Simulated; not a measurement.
# GaMn3N, r2SCAN: a self-consistent calculation at fixed positions

Program: an electronic-structure code (development build), plane waves with its own PAW datasets. The cell is strained, with displaced atoms. It was generated, and needn't be a real material.

## Input

Lengths are in Å, energies in eV and positions fractional. Keys for the starting density, mixing and convergence are left out.

```yaml
crystal:
  lattice:
    - [3.844972, -0.01795, -0.034636]
    - [-0.01795, 3.858437, 0.020337]
    - [-0.034636, 0.020337, 3.867216]
  atoms:
    - { symbol: Ga, position: [0.007247, 0.016209, 0.001715] }
    - { symbol: Mn, position: [0.914392, 0.461867, 0.481047] }
    - { symbol: Mn, position: [0.502515, 0.029365, 0.489488] }
    - { symbol: Mn, position: [0.52246, 0.470021, 0.999536] }
    - { symbol: "N", position: [0.507644, 0.454246, 0.569899] }
kpoints:
  mp_grid: { grid: [5, 5, 5], shift: [0.5, 0.0, 0.5] }
magnetization:
  spin_polarized: false
scf:
  occupations: { method: fermi_dirac }
  lower_state_search: "off"
hamiltonian:
  pseudopotentials: { kind: paw }
  xc: r2scan
basis:
  ecutwfc: 500
```

## Result

- Free energy: -15884.5025 eV per cell, -3176.9005 eV per atom (its zero depends on the PAW datasets)
- Energy extrapolated to zero smearing: -15884.3849 eV per cell
- Valence electrons: 63
- k-points at the start of the run: 63
- Spin: not polarised

Electrons near each atom are the smooth valence density's integral over a sphere (radii in Å: Ga 1.40, Mn 1.40, N 1.02). The spheres may overlap, only waves up to 11 Å⁻¹ are summed, and the values aren't ionic charges.

| Atom | Electrons |
|---|---|
| Ga 1 | 12.26 |
| Mn 2 | 15.79 |
| Mn 3 | 15.56 |
| Mn 4 | 15.58 |
| N 5 | 5.76 |

Long-wave Fourier components of the smooth valence density, as the integral over the cell of the density times exp(-iG·r), in electrons:

| h k l | d, Å | Re | Im |
|---|---|---|---|
| 0 0 1 | 3.867 | -5.00 | -0.65 |
| 0 1 0 | 3.858 | -5.00 | -9.46 |
| 1 0 0 | 3.844 | -7.04 | 7.76 |
| 1 0 -1 | 2.751 | 2.55 | -2.54 |
| 0 1 1 | 2.745 | 1.37 | 1.32 |
| 1 -1 0 | 2.736 | 1.74 | -8.40 |
| 0 1 -1 | 2.717 | 1.43 | 3.15 |
| 1 1 0 | 2.711 | 4.71 | -5.01 |
| 1 0 1 | 2.702 | 3.61 | -6.14 |
| 1 -1 -1 | 2.255 | 29.6 | -0.14 |
| 1 1 -1 | 2.225 | 28.3 | 0.65 |
| 1 1 1 | 2.214 | 26.5 | 5.08 |
| 1 -1 1 | 2.212 | 29.0 | 4.77 |
| 0 0 2 | 1.933 | 29.4 | 1.00 |

This state isn't known to be the ground state. Spin polarisation was switched off, and a magnetic state may lie much lower.
